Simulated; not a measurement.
# Y2Fe4, a composed functional: a self-consistent calculation at fixed positions

Program: an electronic-structure code (development build), plane waves with its own PAW datasets. The cell is a known structure type with other elements put in, then strained and with its atoms displaced. It was generated, and needn't be a real material.

## Input

Lengths are in Å, energies in eV and positions fractional. Keys for the starting density, mixing and convergence are left out.

```yaml
crystal:
  lattice:
    - [-0.022236, 3.676937, 3.60201]
    - [3.685992, -0.008682, 3.588456]
    - [3.700018, 3.67741, -0.022709]
  atoms:
    - { symbol: "Y", position: [0.019975, 0.016558, 0.986512] }
    - { symbol: "Y", position: [0.287648, 0.255845, 0.220765] }
    - { symbol: Fe, position: [0.66404, 0.61971, 0.590857] }
    - { symbol: Fe, position: [0.106387, 0.643363, 0.600888] }
    - { symbol: Fe, position: [0.592692, 0.640923, 0.081463] }
    - { symbol: Fe, position: [0.586043, 0.157175, 0.618001] }
kpoints:
  mp_grid: { grid: [4, 4, 4], shift: [0.0, 0.5, 0.0] }
magnetization:
  spin_polarized: false
scf:
  occupations: { method: cold, width: 0.0393 }
  lower_state_search: "off"
hamiltonian:
  pseudopotentials: { kind: paw }
  xc: { exchange: rpbe, correlation: vwn5 }
basis:
  ecutwfc: 420
```

## Result

- Free energy: -25851.2496 eV per cell, -4308.5416 eV per atom (its zero depends on the PAW datasets)
- Energy extrapolated to zero smearing: -25851.2496 eV per cell
- Valence electrons: 86
- k-points at the start of the run: 32
- Spin: not polarised

Electrons near each atom are the smooth valence density's integral over a sphere (radii in Å: Y 1.40, Fe 1.40). The spheres may overlap, only waves up to 11 Å⁻¹ are summed, and the values aren't ionic charges.

| Atom | Electrons |
|---|---|
| Y 1 | 9.11 |
| Y 2 | 9.10 |
| Fe 3 | 15.77 |
| Fe 4 | 15.76 |
| Fe 5 | 15.80 |
| Fe 6 | 15.77 |

Long-wave Fourier components of the smooth valence density, as its integral over the cell times exp(-iG·r), in electrons:

| h k l | d, Å | Re | Im |
|---|---|---|---|
| 0 0 1 | 4.245 | -11.7 | 11.1 |
| 1 0 0 | 4.244 | -13.6 | 9.44 |
| 0 1 0 | 4.223 | -12.2 | 10.8 |
| 1 1 1 | 4.209 | -4.52 | -17.7 |
| 0 1 1 | 3.704 | 3.49 | -1.03 |
| 1 0 1 | 3.682 | -6.02 | -1.27 |
| 1 1 0 | 3.606 | -1.85 | 0.61 |
| 1 -1 0 | 2.614 | 9.17 | -7.74 |
| 1 1 2 | 2.608 | 10.6 | -3.98 |
| 1 0 -1 | 2.597 | 6.97 | -4.17 |
| 0 1 -1 | 2.579 | 8.92 | 0.00 |
| 2 1 1 | 2.573 | 6.62 | 6.26 |
| 1 2 1 | 2.571 | 8.10 | 2.48 |
| 1 -1 -1 | 2.234 | 11.8 | 22.7 |

This state isn't known to be the ground state.
